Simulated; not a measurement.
# CuEuNi2, PBE +U with spin-orbit coupling: a self-consistent calculation at fixed positions

Program: an electronic-structure code (development build), plane waves with its own PAW datasets. The cell is a known structure type with other elements put in, then strained and with its atoms displaced. It was generated, and needn't be a real material.

## Input

Lengths are in Å, energies in eV and positions fractional. Keys for the starting density, mixing and convergence are left out.

```yaml
crystal:
  lattice:
    - [1.930783, 3.247654, 0.026768]
    - [-1.972777, 3.271899, 0.052241]
    - [-0.025932, -2.101682, 6.168672]
  atoms:
    - { symbol: Cu, position: [0.003195, 0.004647, 0.001043] }
    - { symbol: Eu, position: [0.505109, 0.509008, 0.505859] }
    - { symbol: Ni, position: [0.088013, 0.105109, 0.322896] }
    - { symbol: Ni, position: [0.902834, 0.891655, 0.680117] }
kpoints:
  mp_grid: { grid: [6, 5, 3], shift: [0.5, 0.5, 0.5] }
magnetization:
  noncollinear: true
  spin_orbit: true
scf:
  occupations: { method: fermi_dirac, width: 0.0187 }
hamiltonian:
  pseudopotentials: { kind: paw_fr }
  xc: pbe
  hubbard:
    projectors: all-electron-ortho-atomic
    sites: [{ species: Eu, l: f, u_eff: 4.69 }]
basis:
  ecutwfc: 420
```

## Result

- Free energy: -27069.8290 eV per cell, -6767.4573 eV per atom (its zero depends on the PAW datasets)
- Energy extrapolated to zero smearing: -27069.8278 eV per cell
- Valence electrons: 72
- k-points at the start of the run: 45
- Spin: spinor wavefunctions, with every site's spin moment under 0.01 μB

Electrons near each atom are the smooth valence density's integral over a sphere (radii in Å: Cu 1.40, Eu 1.40, Ni 1.38). The spheres may overlap, only waves up to 11 Å⁻¹ are summed, and the values aren't ionic charges.

| Atom | Electrons |
|---|---|
| Cu 1 | 19.03 |
| Eu 2 | 15.26 |
| Ni 3 | 18.14 |
| Ni 4 | 18.20 |

Eigenvalues of the Hubbard occupation matrices (spin and orbital together):

- Eu 2 4f: 0.01 0.01 0.03 0.03 0.04 0.04 0.05 0.05 0.99 0.99 1.00 1.00 1.00 1.00

Long-wave Fourier components of the smooth valence density, as its integral over the cell times exp(-iG·r), in electrons:

| h k l | d, Å | Re | Im |
|---|---|---|---|
| 0 0 1 | 6.193 | -11.2 | 0.55 |
| 0 1 0 | 3.327 | 27.2 | 0.38 |
| 1 0 0 | 3.279 | 28.5 | 0.71 |
| 1 1 -1 | 3.197 | 25.1 | 0.86 |
| 0 1 -1 | 3.142 | 30.9 | -0.41 |
| 1 0 -1 | 3.134 | 28.4 | -0.02 |
| 1 1 0 | 3.098 | 33.1 | -1.25 |
| 0 0 2 | 3.097 | 7.43 | -0.59 |
| 0 1 1 | 2.757 | -0.80 | -1.33 |
| 1 0 1 | 2.708 | 0.26 | -1.39 |
| 1 1 -2 | 2.639 | -1.80 | -2.01 |
| 1 1 1 | 2.479 | -19.0 | -0.46 |
| 1 0 -2 | 2.479 | -18.0 | -1.53 |
| 0 1 -2 | 2.467 | -18.6 | -1.05 |

A later search on this cell and these settings reached a state 1253 meV per atom lower, so the state above isn't the ground state.
